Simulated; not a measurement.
# O6V4, r2SCAN: a self-consistent calculation at fixed positions

Program: an electronic-structure code (development build), plane waves with its own PAW datasets. The cell is strained, with displaced atoms. It was generated, and needn't be a real material.

## Input

Lengths are in Å, energies in eV and positions fractional. Keys for the starting density, mixing and convergence are left out.

```yaml
crystal:
  lattice:
    - [4.5030063, 2.60612537, -0.01516374]
    - [4.4337216, -2.48700334, -0.11656348]
    - [5.86078448, -0.0170289, -4.91345633]
  atoms:
    - { symbol: O, position: [0.1884816, 0.50769816, 0.24554268] }
    - { symbol: O, position: [0.52929835, 0.80022095, 0.24183688] }
    - { symbol: O, position: [0.81282943, 0.52198371, 0.74488999] }
    - { symbol: O, position: [0.49797827, 0.2090322, 0.74191514] }
    - { symbol: O, position: [0.17825293, 0.8185985, 0.74900474] }
    - { symbol: O, position: [0.81102605, 0.16832499, 0.26405359] }
    - { symbol: V, position: [0.77320895, 0.76937754, 0.96147671], spin: 2.0 }
    - { symbol: V, position: [0.22002856, 0.20900647, 0.55391695], spin: 2.0 }
    - { symbol: V, position: [0.22327859, 0.23545496, 0.04522867], spin: 2.0 }
    - { symbol: V, position: [0.73769662, 0.77180469, 0.48204037], spin: 2.0 }
kpoints:
  mp_grid: { grid: [5, 5, 4], shift: [0.0, 0.5, 0.0] }
magnetization:
  spin_polarized: true
scf:
  occupations: { method: fermi_dirac, width: 0.1285 }
hamiltonian:
  pseudopotentials: { kind: paw }
  xc: r2scan
basis:
  ecutwfc: 500
```

## Result

- Free energy: -15077.1793 eV per cell, -1507.7179 eV per atom (its zero depends on the PAW datasets)
- Energy extrapolated to zero smearing: -15077.0861 eV per cell
- Valence electrons: 88
- k-points at the start of the run: 51
- Spin: collinear
- Total spin moment of the cell: about 0.3 μB

Electrons near each atom are the smooth valence density's integral over a sphere (radii in Å: O 0.95, V 1.40). The spheres may overlap, only waves up to 11 Å⁻¹ are summed, and the values aren't ionic charges. The spin moments are the program's own, from other spheres that don't overlap.

| Atom | Electrons | Spin moment, μB |
|---|---|---|
| O 1 | 5.67 | 0.00 |
| O 2 | 5.75 | 0.00 |
| O 3 | 5.75 | 0.00 |
| O 4 | 5.68 | -0.02 |
| O 5 | 6.41 | 0.03 |
| O 6 | 6.23 | -0.04 |
| V 7 | 14.09 | -0.76 |
| V 8 | 14.44 | -0.66 |
| V 9 | 13.52 | 1.02 |
| V 10 | 14.48 | 0.67 |

Long-wave Fourier components of the smooth valence density, as the integral over the cell of the density times exp(-iG·r), in electrons:

| h k l | d, Å | Re | Im |
|---|---|---|---|
| 0 0 1 | 4.824 | -0.61 | 1.90 |
| 1 1 1 | 4.274 | -0.17 | 2.12 |
| 1 0 1 | 4.229 | 1.79 | -0.29 |
| 0 1 1 | 4.223 | -2.32 | 0.39 |
| 1 0 0 | 3.870 | 1.93 | 1.20 |
| 1 1 2 | 3.794 | -39.0 | 1.31 |
| 0 1 0 | 3.690 | 3.09 | 1.17 |
| 0 1 2 | 2.832 | -7.32 | 0.70 |
| 1 1 0 | 2.818 | -28.8 | -1.51 |
| 1 0 2 | 2.763 | -10.5 | 0.88 |
| 2 1 2 | 2.601 | -9.37 | 0.68 |
| 1 -1 0 | 2.544 | 19.7 | 1.34 |
| 1 2 2 | 2.541 | -11.2 | 0.54 |
| 1 0 -1 | 2.473 | 1.15 | -1.48 |

This state isn't known to be the ground state.
